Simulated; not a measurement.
# FeO, PBE: a self-consistent calculation at fixed positions

Program: an electronic-structure code (development build), plane waves with its own PAW datasets. The cell is a known structure type with other elements put in, at an estimated volume. It was generated, and needn't be a real material.

## Input

Lengths are in Å, energies in eV and positions fractional. Keys for the starting density, mixing and convergence are left out.

```yaml
crystal:
  lattice:
    - [0.0, 1.976166, 1.976166]
    - [1.976166, 0.0, 1.976166]
    - [1.976166, 1.976166, 0.0]
  atoms:
    - { symbol: Fe, position: [0.0, 0.0, 0.0] }
    - { symbol: O, position: [0.5, 0.5, 0.5] }
kpoints:
  mp_grid: { grid: [8, 8, 8], shift: [0.0, 0.0, 0.0] }
magnetization:
  spin_polarized: false
scf:
  occupations: { method: tetrahedron }
  lower_state_search: "off"
hamiltonian:
  pseudopotentials: { kind: paw }
  xc: pbe
basis:
  ecutwfc: 420
```

## Result

- Free energy: -5045.8101 eV per cell, -2522.9050 eV per atom (its zero depends on the PAW datasets)
- Valence electrons: 22
- k-points at the start of the run: 29
- Spin: not polarised

Electrons near each atom are the smooth valence density's integral over a sphere (radii in Å: Fe 1.40, O 0.95). The spheres may overlap, only waves up to 11 Å⁻¹ are summed, and the values aren't ionic charges.

| Atom | Electrons |
|---|---|
| Fe 1 | 16.76 |
| O 2 | 5.84 |

Long-wave Fourier components of the smooth valence density, as its integral over the cell times exp(-iG·r), in electrons:

| h k l | d, Å | Re | Im |
|---|---|---|---|
| 0 0 1 | 2.282 | 6.02 | 0.00 |
| 0 1 0 | 2.282 | 6.02 | 0.00 |
| 1 0 0 | 2.282 | 6.02 | 0.00 |
| 1 1 1 | 2.282 | 6.02 | 0.00 |
| 0 1 1 | 1.976 | 11.3 | 0.00 |
| 1 0 1 | 1.976 | 11.3 | 0.00 |
| 1 1 0 | 1.976 | 11.3 | 0.00 |
| 0 1 -1 | 1.397 | 6.89 | 0.00 |
| 1 0 -1 | 1.397 | 6.89 | 0.00 |
| 1 1 2 | 1.397 | 6.89 | 0.00 |
| 1 2 1 | 1.397 | 6.89 | 0.00 |
| 1 -1 0 | 1.397 | 6.89 | 0.00 |
| 2 1 1 | 1.397 | 6.89 | 0.00 |
| 0 1 2 | 1.192 | 2.92 | 0.00 |

This state isn't known to be the ground state.
